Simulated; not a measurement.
# CBAsH4F2, a composed functional: a self-consistent calculation at fixed positions

Program: an electronic-structure code (development build), plane waves with its own PAW datasets. The system is an isolated atom, molecule or cluster in a periodic box.

## Input

Lengths are in Å, energies in eV and positions fractional. Keys for the starting density, mixing and convergence are left out.

```yaml
crystal:
  lattice:
    - [12.925818, 0.0, 0.0]
    - [0.0, 13.008124, 0.0]
    - [0.0, 0.0, 12.39324]
  atoms:
    - { symbol: C, position: [0.566631357, 0.448944817, 0.460264987] }
    - { symbol: B, position: [0.47534081, 0.439469099, 0.532582406] }
    - { symbol: As, position: [0.367595003, 0.564426814, 0.532693374] }
    - { symbol: H, position: [0.547932223, 0.455251485, 0.383391756] }
    - { symbol: H, position: [0.615220164, 0.375738734, 0.471499515] }
    - { symbol: F, position: [0.632404997, 0.51664028, 0.490800999] }
    - { symbol: F, position: [0.463061055, 0.365269139, 0.616608244] }
    - { symbol: H, position: [0.422709048, 0.634730861, 0.602955956] }
    - { symbol: H, position: [0.400844579, 0.602787444, 0.426821946] }
kpoints:
  mp_grid: { grid: [1, 1, 1], shift: [0, 0, 0] }
magnetization:
  spin_polarized: false
scf:
  occupations: { method: gaussian, width: 0.0468 }
hamiltonian:
  pseudopotentials: { kind: paw }
  xc:
    exchange: hjs_pbesol
    correlation: pbesol
    exx: { coeff: 0.238, omega: 0.299 }
basis:
  ecutwfc: 420
```

## Result

- Free energy: -6893.2300 eV per cell, -765.9144 eV per atom (its zero depends on the PAW datasets)
- Valence electrons: 40
- k-points at the start of the run: 1
- Spin: not polarised

Electrons near each atom are the smooth valence density's integral over a sphere (radii in Å: C 1.06, B 1.15, As 1.40, H 0.66, F 0.96). The spheres may overlap, only waves up to 11 Å⁻¹ are summed, and the values aren't ionic charges.

| Atom | Electrons |
|---|---|
| C 1 | 5.40 |
| B 2 | 3.72 |
| As 3 | 14.54 |
| H 4 | 1.03 |
| H 5 | 0.82 |
| F 6 | 6.97 |
| F 7 | 6.76 |
| H 8 | 0.72 |
| H 9 | 0.73 |

Long-wave Fourier components of the smooth valence density, as the integral over the cell of the density times exp(-iG·r), in electrons:

| h k l | d, Å | Re | Im |
|---|---|---|---|
| 0 1 0 | 13.008 | -34.2 | -0.58 |
| 1 0 0 | 12.926 | -30.8 | -6.24 |
| 0 0 1 | 12.393 | -36.1 | 6.28 |
| 1 1 0 | 9.169 | 29.9 | 7.12 |
| 1 -1 0 | 9.169 | 22.0 | 2.23 |
| 0 1 1 | 8.973 | 33.2 | -4.90 |
| 0 1 -1 | 8.973 | 29.5 | 3.74 |
| 1 0 1 | 8.946 | 31.7 | 0.05 |
| 1 0 -1 | 8.946 | 23.1 | 10.7 |
| 1 1 1 | 7.371 | -33.1 | -1.92 |
| 1 1 -1 | 7.371 | -21.6 | -8.67 |
| 1 -1 1 | 7.371 | -21.0 | 0.88 |
| 1 -1 -1 | 7.371 | -18.2 | -6.54 |
| 0 2 0 | 6.504 | 20.5 | -1.33 |

This state isn't known to be the ground state.
